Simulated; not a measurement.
# K3I3Sb2, PBE: a self-consistent calculation at fixed positions

Program: an electronic-structure code (development build), plane waves with its own PAW datasets. The cell is a known structure type with other elements put in, then strained and with its atoms displaced. It was generated, and needn't be a real material.

## Input

Lengths are in Å, energies in eV and positions fractional. Keys for the starting density, mixing and convergence are left out.

```yaml
crystal:
  lattice:
    - [6.889437, 0.00816, 0.014297]
    - [-3.437652, 5.964878, -0.000867]
    - [-3.425816, 1.993968, 7.98086]
  atoms:
    - { symbol: K, position: [0.469457, 0.528729, 0.457614] }
    - { symbol: I, position: [0.52404, 0.013247, 0.002804] }
    - { symbol: I, position: [0.010736, 0.491025, 0.995273] }
    - { symbol: I, position: [0.501326, 0.429783, 0.007401] }
    - { symbol: Sb, position: [0.261318, 0.757215, 0.743073] }
    - { symbol: Sb, position: [0.727602, 0.230545, 0.273842] }
    - { symbol: K, position: [0.068042, 0.958862, 0.231575] }
    - { symbol: K, position: [0.913926, 0.099329, 0.766422] }
kpoints:
  mp_grid: { grid: [3, 3, 3], shift: [0.5, 0.5, 0.0] }
magnetization:
  spin_polarized: false
scf:
  occupations: { method: fermi_dirac }
  lower_state_search: "off"
hamiltonian:
  pseudopotentials: { kind: paw }
  xc: pbe
basis:
  ecutwfc: 420
```

## Result

- Free energy: -40121.7522 eV per cell, -5015.2190 eV per atom (its zero depends on the PAW datasets)
- Energy extrapolated to zero smearing: -40121.7452 eV per cell
- Valence electrons: 108
- k-points at the start of the run: 14
- Spin: not polarised

Electrons near each atom are the smooth valence density's integral over a sphere (radii in Å: K 1.40, I 1.40, Sb 1.40). The spheres may overlap, only waves up to 11 Å⁻¹ are summed, and the values aren't ionic charges.

| Atom | Electrons |
|---|---|
| K 1 | 7.77 |
| I 2 | 15.19 |
| I 3 | 15.15 |
| I 4 | 15.24 |
| Sb 5 | 13.05 |
| Sb 6 | 13.19 |
| K 7 | 7.80 |
| K 8 | 7.79 |

Long-wave Fourier components of the smooth valence density, as its integral over the cell times exp(-iG·r), in electrons:

| h k l | d, Å | Re | Im |
|---|---|---|---|
| 0 0 1 | 7.986 | 38.3 | -2.50 |
| 1 0 0 | 5.802 | -11.3 | 0.55 |
| 0 1 0 | 5.789 | -5.19 | -9.20 |
| 1 -1 -1 | 5.781 | -7.50 | -0.39 |
| 0 1 1 | 5.347 | -23.7 | -8.42 |
| 1 -1 0 | 5.342 | -25.5 | 1.33 |
| 1 0 -1 | 5.335 | -23.4 | -2.33 |
| 1 0 1 | 4.239 | 10.8 | 4.50 |
| 0 1 -1 | 4.223 | 12.2 | -7.13 |
| 1 -1 -2 | 4.220 | 9.40 | -1.56 |
| 0 0 2 | 3.993 | 9.31 | 4.37 |
| 0 1 2 | 3.740 | -23.5 | -7.41 |
| 1 -1 1 | 3.739 | -24.5 | -9.03 |
| 1 0 -2 | 3.729 | -20.1 | 1.39 |

This state isn't known to be the ground state.
